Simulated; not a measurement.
# Cu2I2, PBE with spin-orbit coupling: a self-consistent calculation at fixed positions

Program: an electronic-structure code (development build), plane waves with its own PAW datasets. The cell matches entry 9008867 of the Crystallography Open Database, at 1.025 times its volume per atom.

## Input

Lengths are in Å, energies in eV and positions fractional. Keys for the starting density, mixing and convergence are left out.

```yaml
crystal:
  lattice:
    - [4.34545194, 0.0, 0.0]
    - [-2.17272597, 3.76327229, 0.0]
    - [0.0, 0.0, 7.14831886]
  atoms:
    - { symbol: Cu, position: [0.33333, 0.66667, 0.0], spin: 1, spin_axis: [0.0, 0.0, 1.0] }
    - { symbol: Cu, position: [0.66666, 0.33333, 0.5], spin: 1, spin_axis: [0.0, 0.0, 1.0] }
    - { symbol: I, position: [0.33333, 0.66667, 0.385] }
    - { symbol: I, position: [0.66666, 0.33333, 0.885] }
kpoints:
  mp_grid: { grid: [5, 5, 3], shift: [0.0, 0.0, 0.5] }
magnetization:
  noncollinear: true
  spin_orbit: true
scf:
  occupations: { method: fermi_dirac }
hamiltonian:
  pseudopotentials: { kind: paw_fr }
  xc: pbe
basis:
  ecutwfc: 420
```

## Result

- Free energy: -28283.4827 eV per cell, -7070.8707 eV per atom (its zero depends on the PAW datasets)
- Energy extrapolated to zero smearing: -28283.4826 eV per cell
- Valence electrons: 72
- k-points at the start of the run: 10
- Spin: spinor wavefunctions, with every site's spin moment under 0.01 μB

Electrons near each atom are the smooth valence density's integral over a sphere (radii in Å: Cu 1.40, I 1.40). The spheres may overlap, only waves up to 11 Å⁻¹ are summed, and the values aren't ionic charges.

| Atom | Electrons |
|---|---|
| Cu 1 | 18.37 |
| Cu 2 | 18.37 |
| I 3 | 15.13 |
| I 4 | 15.13 |

Long-wave Fourier components of the smooth valence density, as its integral over the cell times exp(-iG·r), in electrons:

| h k l | d, Å | Re | Im |
|---|---|---|---|
| 0 1 0 | 3.763 | -27.8 | 0.00 |
| 1 0 0 | 3.763 | -27.8 | 0.00 |
| 1 -1 0 | 3.763 | -27.8 | 0.00 |
| 0 0 2 | 3.574 | 34.1 | 22.9 |
| 0 1 1 | 3.330 | 12.6 | 12.1 |
| 0 1 -1 | 3.330 | -12.6 | 12.1 |
| 1 0 1 | 3.330 | -12.6 | -12.1 |
| 1 0 -1 | 3.330 | 12.6 | -12.1 |
| 1 -1 1 | 3.330 | 12.6 | 12.1 |
| 1 -1 -1 | 3.330 | -12.6 | 12.1 |
| 0 1 2 | 2.592 | -14.7 | -8.74 |
| 0 1 -2 | 2.592 | -14.7 | 8.74 |
| 1 0 2 | 2.592 | -14.7 | -8.74 |
| 1 0 -2 | 2.592 | -14.7 | 8.74 |

This state isn't known to be the ground state.
